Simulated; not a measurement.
# Cu2S2, PBE +U: a self-consistent calculation at fixed positions

Program: an electronic-structure code (development build), plane waves with its own PAW datasets. The cell is a known structure type with other elements put in, at an estimated volume. It was generated, and needn't be a real material.

## Input

Lengths are in Å, energies in eV and positions fractional. Keys for the starting density, mixing and convergence are left out.

```yaml
crystal:
  lattice:
    - [1.8943801, 3.28115936, 0.0]
    - [-1.8943801, 3.28115936, 0.0]
    - [0.0, 0.0, 6.1996988]
  atoms:
    - { symbol: Cu, position: [0.3333, 0.3334, 0.0] }
    - { symbol: Cu, position: [0.6666, 0.6667, 0.5] }
    - { symbol: S, position: [0.3333, 0.3334, 0.375] }
    - { symbol: S, position: [0.6666, 0.6667, 0.875] }
kpoints:
  mp_grid: { grid: [6, 6, 3], shift: [0.0, 0.0, 0.5] }
magnetization:
  spin_polarized: true
scf:
  occupations: { method: fermi_dirac }
hamiltonian:
  pseudopotentials: { kind: paw }
  xc: pbe
  hubbard:
    projectors: all-electron-ortho-atomic
    sites:
      - { species: Cu, l: d, u_eff: 4.77 }
      - { species: S, l: p, u_eff: 0.0 }
    v: [{ species: [Cu, S], l: [d, p], v: 0.98, r_cut: 2.785 }]
basis:
  ecutwfc: 420
```

## Result

- Free energy: -15053.6757 eV per cell, -3763.4189 eV per atom (its zero depends on the PAW datasets)
- Energy extrapolated to zero smearing: -15053.6267 eV per cell
- Valence electrons: 50
- k-points at the start of the run: 26
- Spin: collinear, with every site's spin moment under 0.01 μB

Electrons near each atom are the smooth valence density's integral over a sphere (radii in Å: Cu 1.40, S 1.32). The spheres may overlap, only waves up to 11 Å⁻¹ are summed, and the values aren't ionic charges.

| Atom | Electrons |
|---|---|
| Cu 1 | 18.71 |
| Cu 2 | 18.71 |
| S 3 | 5.27 |
| S 4 | 5.27 |

Long-wave Fourier components of the smooth valence density, as its integral over the cell times exp(-iG·r), in electrons:

| h k l | d, Å | Re | Im |
|---|---|---|---|
| 0 1 0 | 3.281 | -18.1 | 0.01 |
| 1 0 0 | 3.281 | -18.1 | -0.01 |
| 1 1 0 | 3.281 | -18.0 | 0.00 |
| 0 0 2 | 3.100 | 29.5 | 5.40 |
| 0 1 1 | 2.900 | -2.96 | -21.8 |
| 0 1 -1 | 2.900 | 2.94 | -21.8 |
| 1 0 1 | 2.900 | -2.94 | -21.8 |
| 1 0 -1 | 2.900 | 2.96 | -21.8 |
| 1 1 1 | 2.900 | 2.95 | 21.8 |
| 1 1 -1 | 2.900 | -2.95 | 21.8 |
| 0 1 2 | 2.253 | -12.4 | -1.27 |
| 0 1 -2 | 2.253 | -12.4 | 1.28 |
| 1 0 2 | 2.253 | -12.4 | -1.28 |
| 1 0 -2 | 2.253 | -12.4 | 1.27 |

This state isn't known to be the ground state.
